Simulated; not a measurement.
# SIn, PBE: a self-consistent calculation at fixed positions

Program: an electronic-structure code (development build), plane waves with its own PAW datasets. The cell is a known structure type with other elements put in, at an estimated volume. It was generated, and needn't be a real material.

## Input

Lengths are in Å, energies in eV and positions fractional. Keys for the starting density, mixing and convergence are left out.

```yaml
crystal:
  lattice:
    - [0.0, 2.74922, 2.74922]
    - [2.74922, 0.0, 2.74922]
    - [2.74922, 2.74922, 0.0]
  atoms:
    - { symbol: S, position: [0.5, 0.5, 0.5] }
    - { symbol: In, position: [0.0, 0.0, 0.0] }
kpoints:
  mp_grid: { grid: [6, 6, 6], shift: [0.0, 0.0, 0.0] }
magnetization:
  spin_polarized: false
scf:
  occupations: { method: fermi_dirac }
  lower_state_search: "off"
hamiltonian:
  pseudopotentials: { kind: paw }
  xc: pbe
basis:
  ecutwfc: 420
```

## Result

- Free energy: -6500.6028 eV per cell, -3250.3014 eV per atom (its zero depends on the PAW datasets)
- Energy extrapolated to zero smearing: -6500.5813 eV per cell
- Valence electrons: 19
- k-points at the start of the run: 16
- Spin: not polarised

Electrons near each atom are the smooth valence density's integral over a sphere (radii in Å: S 1.32, In 1.40). The spheres may overlap, only waves up to 11 Å⁻¹ are summed, and the values aren't ionic charges.

| Atom | Electrons |
|---|---|
| S 1 | 5.34 |
| In 2 | 11.41 |

Long-wave Fourier components of the smooth valence density, as the integral over the cell of the density times exp(-iG·r), in electrons:

| h k l | d, Å | Re | Im |
|---|---|---|---|
| 0 0 1 | 3.175 | 5.01 | 0.00 |
| 0 1 0 | 3.175 | 5.01 | 0.00 |
| 1 0 0 | 3.175 | 5.01 | 0.00 |
| 1 1 1 | 3.175 | 5.01 | 0.00 |
| 0 1 1 | 2.749 | 9.21 | 0.00 |
| 1 0 1 | 2.749 | 9.21 | 0.00 |
| 1 1 0 | 2.749 | 9.21 | 0.00 |
| 0 1 -1 | 1.944 | 5.23 | 0.00 |
| 1 0 -1 | 1.944 | 5.23 | 0.00 |
| 1 1 2 | 1.944 | 5.23 | 0.00 |
| 1 2 1 | 1.944 | 5.23 | 0.00 |
| 1 -1 0 | 1.944 | 5.23 | 0.00 |
| 2 1 1 | 1.944 | 5.23 | 0.00 |
| 0 1 2 | 1.658 | 3.32 | 0.00 |

This state isn't known to be the ground state.
